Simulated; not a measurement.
# Rh2Ga6, PBE: a self-consistent calculation at fixed positions

Program: an electronic-structure code (development build), plane waves with its own PAW datasets. The cell is disordered. It was generated, and needn't be a real material.

## Input

Lengths are in Å, energies in eV and positions fractional. Keys for the starting density, mixing and convergence are left out.

```yaml
crystal:
  lattice:
    - [5.424413, 0.478205, -0.679775]
    - [-0.258514, 4.880504, 0.938552]
    - [0.619567, -0.179432, 4.58386]
  atoms:
    - { symbol: Rh, position: [0.290932, 0.430775, 0.444888] }
    - { symbol: Rh, position: [0.89019, 0.833202, 0.962175] }
    - { symbol: Ga, position: [0.501831, 0.476302, 0.936209] }
    - { symbol: Ga, position: [0.603154, 0.843732, 0.516793] }
    - { symbol: Ga, position: [0.141987, 0.922641, 0.481234] }
    - { symbol: Ga, position: [0.428321, 0.950019, 0.02221] }
    - { symbol: Ga, position: [0.792306, 0.274484, 0.608744] }
    - { symbol: Ga, position: [0.94709, 0.314074, 0.101833] }
kpoints:
  mp_grid: { grid: [4, 4, 4], shift: [0.5, 0.0, 0.5] }
magnetization:
  spin_polarized: false
scf:
  occupations: { method: fermi_dirac }
  lower_state_search: "off"
hamiltonian:
  pseudopotentials: { kind: paw }
  xc: pbe
basis:
  ecutwfc: 420
```

## Result

- Free energy: -35504.0331 eV per cell, -4438.0041 eV per atom (its zero depends on the PAW datasets)
- Energy extrapolated to zero smearing: -35503.9712 eV per cell
- Valence electrons: 112
- k-points at the start of the run: 32
- Spin: not polarised

Electrons near each atom are the smooth valence density's integral over a sphere (radii in Å: Rh 1.40, Ga 1.40). The spheres may overlap, only waves up to 11 Å⁻¹ are summed, and the values aren't ionic charges.

| Atom | Electrons |
|---|---|
| Rh 1 | 16.27 |
| Rh 2 | 16.36 |
| Ga 3 | 12.32 |
| Ga 4 | 12.32 |
| Ga 5 | 12.21 |
| Ga 6 | 12.20 |
| Ga 7 | 12.32 |
| Ga 8 | 12.27 |

Long-wave Fourier components of the smooth valence density, as the integral over the cell of the density times exp(-iG·r), in electrons:

| h k l | d, Å | Re | Im |
|---|---|---|---|
| 1 0 0 | 5.487 | -2.24 | 3.04 |
| 0 1 0 | 4.926 | 3.72 | 1.33 |
| 0 0 1 | 4.582 | -0.11 | 1.53 |
| 1 1 0 | 3.684 | 6.65 | -2.35 |
| 1 -1 0 | 3.648 | 5.28 | 10.9 |
| 0 1 1 | 3.621 | -2.26 | 5.37 |
| 1 0 1 | 3.526 | -10.8 | 6.48 |
| 1 0 -1 | 3.509 | 13.2 | 16.0 |
| 0 1 -1 | 3.140 | 2.67 | 2.84 |
| 1 1 1 | 3.038 | -8.35 | 5.83 |
| 1 -1 -1 | 3.007 | -2.92 | -12.2 |
| 2 0 0 | 2.744 | 7.08 | 14.1 |
| 1 1 -1 | 2.729 | -1.27 | -10.4 |
| 1 -1 1 | 2.722 | 7.41 | -6.18 |

This state isn't known to be the ground state.
